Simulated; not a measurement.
# Fe2Cr2F8, PBE +U: a self-consistent calculation at fixed positions

Program: an electronic-structure code (development build), plane waves with its own PAW datasets. The cell is a known structure type with other elements put in, at an estimated volume. It was generated, and needn't be a real material.

## Input

Lengths are in Å, energies in eV and positions fractional. Keys for the starting density, mixing and convergence are left out.

```yaml
crystal:
  lattice:
    - [5.25262098, 0.0, 0.0]
    - [0.0, 5.89972857, 0.0]
    - [-0.00511329, 0.0, 4.8790869]
  symmetry: { detect: false, time_reversal: true }
  atoms:
    - { symbol: Fe, position: [0.25, 0.6687, 0.5], spin: 4.0 }
    - { symbol: Fe, position: [0.75, 0.3313, 0.5], spin: 4.0 }
    - { symbol: Cr, position: [0.25, 0.1824, 0.0], spin: 3.0 }
    - { symbol: Cr, position: [0.75, 0.8176, 0.0], spin: 3.0 }
    - { symbol: F, position: [0.919, 0.116, 0.767] }
    - { symbol: F, position: [0.581, 0.116, 0.233] }
    - { symbol: F, position: [0.081, 0.884, 0.233] }
    - { symbol: F, position: [0.419, 0.884, 0.767] }
    - { symbol: F, position: [0.418, 0.384, 0.738] }
    - { symbol: F, position: [0.082, 0.384, 0.262] }
    - { symbol: F, position: [0.582, 0.616, 0.262] }
    - { symbol: F, position: [0.918, 0.616, 0.738] }
kpoints:
  mp_grid: { grid: [4, 3, 4], shift: [0.5, 0.0, 0.5] }
magnetization:
  spin_polarized: true
scf:
  occupations: { method: fermi_dirac, width: 0.1033 }
  lower_state_search: standard
hamiltonian:
  pseudopotentials: { kind: paw }
  xc: pbe
  hubbard:
    projectors: all-electron-ortho-atomic
    sites:
      - { species: Cr, l: d, u_eff: 3.34 }
      - { species: Fe, l: d, u_eff: 6.09 }
basis:
  ecutwfc: 420
```

## Result

- Free energy: -22181.3009 eV per cell, -1848.4417 eV per atom (its zero depends on the PAW datasets)
- Energy extrapolated to zero smearing: -22181.3009 eV per cell
- Valence electrons: 116
- k-points at the start of the run: 24
- Spin: collinear
- Total spin moment of the cell: about 0.0 μB

Electrons near each atom are the smooth valence density's integral over a sphere (radii in Å: Fe 1.40, Cr 1.40, F 0.96). The spheres may overlap, only waves up to 11 Å⁻¹ are summed, and the values aren't ionic charges. The spin moments are the program's own, from other spheres that don't overlap.

| Atom | Electrons | Spin moment, μB |
|---|---|---|
| Fe 1 | 15.16 | 3.44 |
| Fe 2 | 15.16 | 3.44 |
| Cr 3 | 13.28 | -3.08 |
| Cr 4 | 13.28 | -3.08 |
| F 5 | 6.74 | 0.01 |
| F 6 | 6.74 | 0.00 |
| F 7 | 6.74 | 0.00 |
| F 8 | 6.74 | 0.01 |
| F 9 | 6.76 | 0.00 |
| F 10 | 6.75 | 0.02 |
| F 11 | 6.75 | 0.02 |
| F 12 | 6.76 | 0.00 |

Long-wave Fourier components of the smooth valence density, as its integral over the cell times exp(-iG·r), in electrons:

| h k l | d, Å | Re | Im |
|---|---|---|---|
| 0 1 0 | 5.900 | -3.76 | 0.00 |
| 0 0 1 | 4.879 | -3.20 | -0.02 |
| 1 1 0 | 3.923 | 2.52 | 0.02 |
| 1 -1 0 | 3.923 | -2.52 | -0.02 |
| 0 1 1 | 3.760 | 24.0 | -0.05 |
| 0 1 -1 | 3.760 | 24.0 | 0.05 |
| 1 1 -1 | 3.058 | -35.7 | 0.01 |
| 1 -1 -1 | 3.058 | 35.7 | -0.01 |
| 1 1 1 | 3.056 | -35.7 | 0.01 |
| 1 -1 1 | 3.056 | 35.7 | -0.01 |
| 0 2 0 | 2.950 | -19.0 | 0.00 |
| 2 0 0 | 2.626 | -16.8 | -0.03 |
| 1 2 0 | 2.572 | -10.7 | -0.08 |
| 1 -2 0 | 2.572 | 10.7 | 0.08 |

This state isn't known to be the ground state.
